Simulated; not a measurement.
# Ru4Ce4Sr2, PBE: a self-consistent calculation at fixed positions

Program: an electronic-structure code (development build), plane waves with its own PAW datasets. The cell is disordered. It was generated, and needn't be a real material.

## Input

Lengths are in Å, energies in eV and positions fractional. Keys for the starting density, mixing and convergence are left out.

```yaml
crystal:
  lattice:
    - [6.249166, -0.027149, 1.029657]
    - [-0.54422, 6.256358, 0.645698]
    - [0.092234, 0.059768, 6.138555]
  atoms:
    - { symbol: Ru, position: [0.991343, 0.358627, 0.308405] }
    - { symbol: Ru, position: [0.201357, 0.748075, 0.85934] }
    - { symbol: Ru, position: [0.254944, 0.136751, 0.096861] }
    - { symbol: Ru, position: [0.808856, 0.900801, 0.706084] }
    - { symbol: Ce, position: [0.958368, 0.385601, 0.770173] }
    - { symbol: Ce, position: [0.582066, 0.611345, 0.486039] }
    - { symbol: Ce, position: [0.447471, 0.125902, 0.642102] }
    - { symbol: Ce, position: [0.807637, 0.99969, 0.145879] }
    - { symbol: Sr, position: [0.133385, 0.764095, 0.396767] }
    - { symbol: Sr, position: [0.522146, 0.521149, 0.009203] }
kpoints:
  mp_grid: { grid: [3, 3, 3], shift: [0.0, 0.0, 0.0] }
magnetization:
  spin_polarized: false
scf:
  occupations: { method: fermi_dirac }
  lower_state_search: "off"
hamiltonian:
  pseudopotentials: { kind: paw }
  xc: pbe
basis:
  ecutwfc: 420
```

## Result

- Free energy: -56901.1263 eV per cell, -5690.1126 eV per atom (its zero depends on the PAW datasets)
- Energy extrapolated to zero smearing: -56900.7706 eV per cell
- Valence electrons: 132
- k-points at the start of the run: 14
- Spin: not polarised

Electrons near each atom are the smooth valence density's integral over a sphere (radii in Å: Ru 1.40, Ce 1.40, Sr 1.40). The spheres may overlap, only waves up to 11 Å⁻¹ are summed, and the values aren't ionic charges.

| Atom | Electrons |
|---|---|
| Ru 1 | 15.06 |
| Ru 2 | 15.06 |
| Ru 3 | 15.14 |
| Ru 4 | 15.12 |
| Ce 5 | 9.52 |
| Ce 6 | 9.61 |
| Ce 7 | 9.50 |
| Ce 8 | 9.55 |
| Sr 9 | 8.44 |
| Sr 10 | 8.34 |

Long-wave Fourier components of the smooth valence density, as its integral over the cell times exp(-iG·r), in electrons:

| h k l | d, Å | Re | Im |
|---|---|---|---|
| 0 1 0 | 6.246 | 6.11 | 3.07 |
| 1 0 0 | 6.205 | 15.9 | -5.78 |
| 0 0 1 | 5.994 | 4.94 | 6.24 |
| 1 0 1 | 4.781 | -5.97 | -21.3 |
| 1 -1 0 | 4.626 | 1.48 | 4.12 |
| 0 1 1 | 4.625 | -12.0 | 0.46 |
| 1 1 0 | 4.208 | -2.19 | -2.57 |
| 0 1 -1 | 4.076 | 23.2 | -10.1 |
| 1 0 -1 | 3.957 | 4.75 | -7.60 |
| 1 1 1 | 3.848 | -10.3 | 3.38 |
| 1 -1 1 | 3.747 | 9.23 | -8.40 |
| 1 -1 -1 | 3.583 | 1.66 | 0.83 |
| 1 1 -1 | 3.145 | 21.6 | -5.71 |
| 0 2 0 | 3.123 | -4.19 | 4.02 |

This state isn't known to be the ground state.
